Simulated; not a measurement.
# CuTb, HSE06: a self-consistent calculation at fixed positions

Program: an electronic-structure code (development build), plane waves with its own PAW datasets. The cell matches entry 1524957 of the Crystallography Open Database, at 1.045 times its volume per atom.

## Input

Lengths are in Å, energies in eV and positions fractional. Keys for the starting density, mixing and convergence are left out.

```yaml
crystal:
  lattice:
    - [3.50762879, 0.0, 0.0]
    - [0.0, 3.50762879, 0.0]
    - [0.0, 0.0, 3.54922925]
  atoms:
    - { symbol: Cu, position: [0.0, 0.0, 0.0], spin: 1.0 }
    - { symbol: Tb, position: [0.5, 0.5, 0.5], spin: -6.0 }
kpoints:
  mp_grid: { grid: [3, 3, 3], shift: [0, 0, 0] }
magnetization:
  spin_polarized: true
scf:
  occupations: { method: fermi_dirac }
hamiltonian:
  pseudopotentials: { kind: paw }
  xc: hse06
basis:
  ecutwfc: 420
```

## Result

The hybrid ran on the mesh above. Its free energy and density were then corrected to a 5×5×5 mesh, by adding the change that a PBE run showed between the two meshes.

- Free energy: -16570.0440 eV per cell, -8285.0220 eV per atom (its zero depends on the PAW datasets)
- Valence electrons: 38
- Spin: collinear
- Total spin moment of the cell: about -6.1 μB

Electrons near each atom are the smooth valence density's integral over a sphere (radii in Å: Cu 1.40, Tb 1.40). The spheres may overlap, only waves up to 11 Å⁻¹ are summed, and the values aren't ionic charges. The spin moments are the program's own, from other spheres that don't overlap.

| Atom | Electrons | Spin moment, μB |
|---|---|---|
| Cu 1 | 18.46 | -0.08 |
| Tb 2 | 16.64 | -6.19 |

Long-wave Fourier components of the smooth valence density, as the integral over the cell of the density times exp(-iG·r), in electrons:

| h k l | d, Å | Re | Im |
|---|---|---|---|
| 0 0 1 | 3.549 | 2.80 | 0.00 |
| 0 1 0 | 3.508 | 2.85 | 0.00 |
| 1 0 0 | 3.508 | 2.85 | 0.00 |
| 0 1 1 | 2.495 | 23.0 | 0.00 |
| 0 1 -1 | 2.495 | 23.0 | 0.00 |
| 1 0 1 | 2.495 | 23.0 | 0.00 |
| 1 0 -1 | 2.495 | 23.0 | 0.00 |
| 1 1 0 | 2.480 | 22.9 | 0.00 |
| 1 -1 0 | 2.480 | 22.9 | 0.00 |
| 1 1 1 | 2.033 | 3.62 | 0.00 |
| 1 1 -1 | 2.033 | 3.68 | 0.00 |
| 1 -1 1 | 2.033 | 3.67 | 0.00 |
| 1 -1 -1 | 2.033 | 3.67 | 0.00 |
| 0 0 2 | 1.775 | 16.7 | 0.00 |

This state isn't known to be the ground state. The atoms' spin moments are those before the correction to the finer mesh. A hybrid can settle in a wrong state on a partly filled d or f shell, so these values are doubtful.
